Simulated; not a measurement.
# Sb2P2O6H2, PBE: a self-consistent calculation at fixed positions

Program: an electronic-structure code (development build), plane waves with its own PAW datasets. The cell is a known structure type with other elements put in, then strained and with its atoms displaced. It was generated, and needn't be a real material.

## Input

Lengths are in Å, energies in eV and positions fractional. Keys for the starting density, mixing and convergence are left out.

```yaml
crystal:
  lattice:
    - [4.556918, -0.043157, 4.069305]
    - [3.650275, -6.237413, -0.163325]
    - [2.501526, -0.095589, -4.247153]
  atoms:
    - { symbol: Sb, position: [0.757337, 0.268173, 0.820792] }
    - { symbol: Sb, position: [0.029545, 0.717973, 0.597449] }
    - { symbol: P, position: [0.36515, 0.279815, 0.261378] }
    - { symbol: P, position: [0.643001, 0.719282, 0.03753] }
    - { symbol: O, position: [0.581009, 0.159478, 0.181149] }
    - { symbol: O, position: [0.761375, 0.842139, 0.846518] }
    - { symbol: O, position: [0.145405, 0.426945, 0.981678] }
    - { symbol: O, position: [0.585361, 0.570758, 0.915704] }
    - { symbol: O, position: [0.412247, 0.380496, 0.503924] }
    - { symbol: O, position: [0.803417, 0.619671, 0.383899] }
    - { symbol: H, position: [0.262612, 0.145908, 0.362042] }
    - { symbol: H, position: [0.41375, 0.861293, 0.015811] }
kpoints:
  mp_grid: { grid: [4, 3, 4], shift: [0.0, 0.5, 0.0] }
magnetization:
  spin_polarized: false
scf:
  occupations: { method: fermi_dirac }
  lower_state_search: "off"
hamiltonian:
  pseudopotentials: { kind: paw }
  xc: pbe
basis:
  ecutwfc: 420
```

## Result

- Free energy: -17914.5386 eV per cell, -1492.8782 eV per atom (its zero depends on the PAW datasets)
- Energy extrapolated to zero smearing: -17914.4476 eV per cell
- Valence electrons: 78
- k-points at the start of the run: 26
- Spin: not polarised

Electrons near each atom are the smooth valence density's integral over a sphere (radii in Å: Sb 1.40, P 1.39, O 0.95, H 0.66). The spheres may overlap, only waves up to 11 Å⁻¹ are summed, and the values aren't ionic charges.

| Atom | Electrons |
|---|---|
| Sb 1 | 12.88 |
| Sb 2 | 12.94 |
| P 3 | 8.95 |
| P 4 | 8.63 |
| O 5 | 5.91 |
| O 6 | 5.82 |
| O 7 | 5.96 |
| O 8 | 5.92 |
| O 9 | 5.83 |
| O 10 | 5.87 |
| H 11 | 0.81 |
| H 12 | 0.81 |

Long-wave Fourier components of the smooth valence density, as its integral over the cell times exp(-iG·r), in electrons:

| h k l | d, Å | Re | Im |
|---|---|---|---|
| 0 1 0 | 6.163 | -16.4 | -0.34 |
| 1 1 0 | 5.435 | -3.30 | 18.4 |
| 1 0 0 | 5.342 | -1.29 | 17.7 |
| 0 1 1 | 4.565 | -3.24 | -11.6 |
| 0 0 1 | 4.433 | 4.35 | 11.7 |
| 1 0 -1 | 4.182 | 0.41 | -0.24 |
| 1 -1 -1 | 3.497 | -0.10 | 22.7 |
| 1 1 1 | 3.445 | -0.20 | 0.14 |
| 1 1 -1 | 3.425 | 1.94 | -22.7 |
| 1 2 0 | 3.424 | 1.59 | -11.0 |
| 1 -1 0 | 3.354 | 0.50 | -10.6 |
| 0 2 1 | 3.199 | -4.56 | -4.55 |
| 0 2 0 | 3.082 | -18.0 | -1.39 |
| 0 1 -1 | 3.065 | 5.52 | -4.78 |

This state isn't known to be the ground state.
